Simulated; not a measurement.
# Sr3Cr2O8, a composed functional: a self-consistent calculation at fixed positions

Program: an electronic-structure code (development build), plane waves with its own PAW datasets. The cell is strained, with displaced atoms. It was generated, and needn't be a real material.

## Input

Lengths are in Å, energies in eV and positions fractional. Keys for the starting density, mixing and convergence are left out.

```yaml
crystal:
  lattice:
    - [2.691835, 4.688467, -0.08396]
    - [-2.751263, 4.722778, 0.027244]
    - [-0.114953, -3.176764, 6.732173]
  atoms:
    - { symbol: Sr, position: [0.996374, 0.004486, 0.001705] }
    - { symbol: Sr, position: [0.20019, 0.202767, 0.609359] }
    - { symbol: Sr, position: [0.797918, 0.792424, 0.388658] }
    - { symbol: Cr, position: [0.400742, 0.408098, 0.210776] }
    - { symbol: Cr, position: [0.591951, 0.600428, 0.779901] }
    - { symbol: O, position: [0.314959, 0.32969, 0.968333] }
    - { symbol: O, position: [0.677175, 0.676545, 0.026913] }
    - { symbol: O, position: [0.742703, 0.216839, 0.694664] }
    - { symbol: O, position: [0.724448, 0.744153, 0.688247] }
    - { symbol: O, position: [0.224915, 0.733243, 0.692509] }
    - { symbol: O, position: [0.26865, 0.769058, 0.308652] }
    - { symbol: O, position: [0.785609, 0.26673, 0.308612] }
    - { symbol: O, position: [0.264079, 0.265367, 0.309069] }
kpoints:
  mp_grid: { grid: [4, 4, 3], shift: [0.5, 0.5, 0.0] }
magnetization:
  spin_polarized: false
scf:
  occupations: { method: fermi_dirac }
  lower_state_search: "off"
hamiltonian:
  pseudopotentials: { kind: paw }
  xc: { exchange: rpbe, correlation: lda }
basis:
  ecutwfc: 420
```

## Result

- Free energy: -22226.3053 eV per cell, -1709.7158 eV per atom (its zero depends on the PAW datasets)
- Energy extrapolated to zero smearing: -22226.1269 eV per cell
- Valence electrons: 106
- k-points at the start of the run: 24
- Spin: not polarised

Electrons near each atom are the smooth valence density's integral over a sphere (radii in Å: Sr 1.40, Cr 1.40, O 0.95). The spheres may overlap, only waves up to 11 Å⁻¹ are summed, and the values aren't ionic charges.

| Atom | Electrons |
|---|---|
| Sr 1 | 8.05 |
| Sr 2 | 8.11 |
| Sr 3 | 8.10 |
| Cr 4 | 16.07 |
| Cr 5 | 16.13 |
| O 6 | 5.81 |
| O 7 | 5.77 |
| O 8 | 5.72 |
| O 9 | 5.77 |
| O 10 | 5.80 |
| O 11 | 5.76 |
| O 12 | 5.75 |
| O 13 | 5.73 |

Long-wave Fourier components of the smooth valence density, as its integral over the cell times exp(-iG·r), in electrons:

| h k l | d, Å | Re | Im |
|---|---|---|---|
| 0 0 1 | 6.709 | -0.16 | 0.16 |
| 0 1 0 | 4.640 | -13.2 | 0.51 |
| 1 1 -1 | 4.594 | -13.1 | 0.74 |
| 1 0 0 | 4.520 | -12.5 | -0.40 |
| 1 0 -1 | 4.314 | 7.80 | 0.45 |
| 1 1 0 | 4.242 | 7.18 | -0.64 |
| 0 1 -1 | 4.238 | 7.49 | -1.35 |
| 0 1 1 | 3.500 | -16.9 | 0.41 |
| 1 1 -2 | 3.458 | -16.8 | 0.97 |
| 1 0 1 | 3.360 | -16.5 | -1.02 |
| 0 0 2 | 3.354 | -23.3 | -0.77 |
| 1 0 -2 | 3.116 | 20.2 | -0.63 |
| 1 1 1 | 3.040 | 19.9 | 0.80 |
| 0 1 -2 | 3.024 | 19.1 | -0.64 |

This state isn't known to be the ground state.
